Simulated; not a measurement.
# Bi4Pt6S4, r2SCAN: a self-consistent calculation at fixed positions

Program: an electronic-structure code (development build), plane waves with its own PAW datasets. The cell is a known structure type with other elements put in, at an estimated volume, with no exact symmetry. It was generated, and needn't be a real material.

## Input

Lengths are in Å, energies in eV and positions fractional. Keys for the starting density, mixing and convergence are left out.

```yaml
crystal:
  lattice:
    - [-4.13142444, 4.16828756, 4.19602404]
    - [4.1619935, -4.16454975, 4.22285627]
    - [4.1660631, 4.19918939, -4.19228721]
  atoms:
    - { symbol: Bi, position: [0.50808, 0.020652, 0.512798] }
    - { symbol: Bi, position: [0.975126, 0.969915, 0.004085] }
    - { symbol: Bi, position: [0.000545, 0.492326, 0.495181] }
    - { symbol: Bi, position: [0.495831, 0.510288, 0.004024] }
    - { symbol: Pt, position: [0.254722, 0.548741, 0.342279] }
    - { symbol: Pt, position: [0.735474, 0.933073, 0.23744] }
    - { symbol: Pt, position: [0.296819, 0.2316, 0.499302] }
    - { symbol: Pt, position: [0.20386, 0.747418, 0.973859] }
    - { symbol: Pt, position: [0.534911, 0.275452, 0.243211] }
    - { symbol: Pt, position: [0.978663, 0.224039, 0.791703] }
    - { symbol: S, position: [0.948024, 0.475564, 0.948197] }
    - { symbol: S, position: [0.999843, 0.989657, 0.544761] }
    - { symbol: S, position: [0.527021, 0.541418, 0.55531] }
    - { symbol: S, position: [0.468006, 0.991452, 0.914238] }
kpoints:
  mp_grid: { grid: [3, 3, 3], shift: [0.5, 0.0, 0.5] }
magnetization:
  spin_polarized: false
scf:
  occupations: { method: fermi_dirac, width: 0.026 }
  lower_state_search: "off"
hamiltonian:
  pseudopotentials: { kind: paw }
  xc: r2scan
basis:
  ecutwfc: 500
```

## Result

- Free energy: -128487.8249 eV per cell, -9177.7018 eV per atom (its zero depends on the PAW datasets)
- Energy extrapolated to zero smearing: -128487.8186 eV per cell
- Valence electrons: 192
- k-points at the start of the run: 14
- Spin: not polarised

Electrons near each atom are the smooth valence density's integral over a sphere (radii in Å: Bi 1.40, Pt 1.40, S 1.32). The spheres may overlap, only waves up to 11 Å⁻¹ are summed, and the values aren't ionic charges.

| Atom | Electrons |
|---|---|
| Bi 1 | 12.89 |
| Bi 2 | 12.80 |
| Bi 3 | 12.89 |
| Bi 4 | 12.83 |
| Pt 5 | 17.37 |
| Pt 6 | 17.21 |
| Pt 7 | 17.39 |
| Pt 8 | 17.32 |
| Pt 9 | 17.08 |
| Pt 10 | 17.88 |
| S 11 | 6.42 |
| S 12 | 5.88 |
| S 13 | 6.01 |
| S 14 | 5.39 |

Long-wave Fourier components of the smooth valence density, as its integral over the cell times exp(-iG·r), in electrons:

| h k l | d, Å | Re | Im |
|---|---|---|---|
| 0 1 0 | 5.942 | 0.92 | -17.6 |
| 1 0 0 | 5.937 | -1.96 | -20.9 |
| 0 1 -1 | 5.932 | 0.14 | 22.3 |
| 0 0 1 | 5.927 | -3.23 | -19.8 |
| 1 0 -1 | 5.899 | 6.38 | -18.6 |
| 1 -1 0 | 5.878 | -0.36 | 18.2 |
| 1 1 -1 | 4.209 | 2.89 | -9.08 |
| 1 -1 1 | 4.184 | 2.19 | -5.95 |
| 1 -1 -1 | 4.164 | 5.86 | 2.43 |
| 1 1 0 | 3.441 | 5.55 | 28.1 |
| 1 0 1 | 3.431 | 14.4 | 32.6 |
| 0 2 -1 | 3.430 | -19.9 | 25.4 |
| 0 1 1 | 3.427 | 11.0 | 25.1 |
| 1 1 -2 | 3.423 | -1.37 | -10.8 |

This state isn't known to be the ground state.
